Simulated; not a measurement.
# HgPd, PBE: a self-consistent calculation at fixed positions

Program: an electronic-structure code (development build), plane waves with its own PAW datasets. The cell is a known structure type with other elements put in, then strained and with its atoms displaced. It was generated, and needn't be a real material.

## Input

Lengths are in Å, energies in eV and positions fractional. Keys for the starting density, mixing and convergence are left out.

```yaml
crystal:
  lattice:
    - [3.097718, 0.051729, -0.018652]
    - [0.051729, 3.128279, -0.033923]
    - [-0.022369, -0.040684, 3.666923]
  atoms:
    - { symbol: Hg, position: [0.939126, 0.971564, 0.957819] }
    - { symbol: Pd, position: [0.563647, 0.468404, 0.441233] }
kpoints:
  mp_grid: { grid: [6, 6, 5], shift: [0.0, 0.0, 0.0] }
magnetization:
  spin_polarized: false
scf:
  occupations: { method: fermi_dirac }
  lower_state_search: "off"
hamiltonian:
  pseudopotentials: { kind: paw }
  xc: pbe
basis:
  ecutwfc: 420
```

## Result

- Free energy: -20786.3469 eV per cell, -10393.1734 eV per atom (its zero depends on the PAW datasets)
- Energy extrapolated to zero smearing: -20786.3311 eV per cell
- Valence electrons: 38
- k-points at the start of the run: 92
- Spin: not polarised

Electrons near each atom are the smooth valence density's integral over a sphere (radii in Å: Hg 1.40, Pd 1.40). The spheres may overlap, only waves up to 11 Å⁻¹ are summed, and the values aren't ionic charges.

| Atom | Electrons |
|---|---|
| Hg 1 | 18.71 |
| Pd 2 | 17.30 |

Long-wave Fourier components of the smooth valence density, as its integral over the cell times exp(-iG·r), in electrons:

| h k l | d, Å | Re | Im |
|---|---|---|---|
| 0 0 1 | 3.666 | 1.43 | -1.05 |
| 0 1 0 | 3.126 | 0.90 | -0.08 |
| 1 0 0 | 3.096 | 0.89 | 9.47 |
| 0 1 -1 | 2.405 | 19.2 | -2.46 |
| 1 0 -1 | 2.379 | 16.5 | -5.33 |
| 0 1 1 | 2.354 | 16.5 | 9.13 |
| 1 0 1 | 2.352 | 16.9 | 5.58 |
| 1 1 0 | 2.237 | 16.2 | 3.12 |
| 1 -1 0 | 2.164 | 15.4 | -2.92 |
| 1 1 -1 | 1.930 | 1.09 | 5.95 |
| 1 1 1 | 1.890 | -1.91 | 4.06 |
| 1 -1 1 | 1.869 | -0.32 | 4.66 |
| 1 -1 -1 | 1.858 | 3.10 | 5.03 |
| 0 0 2 | 1.833 | 10.5 | 7.72 |

This state isn't known to be the ground state.
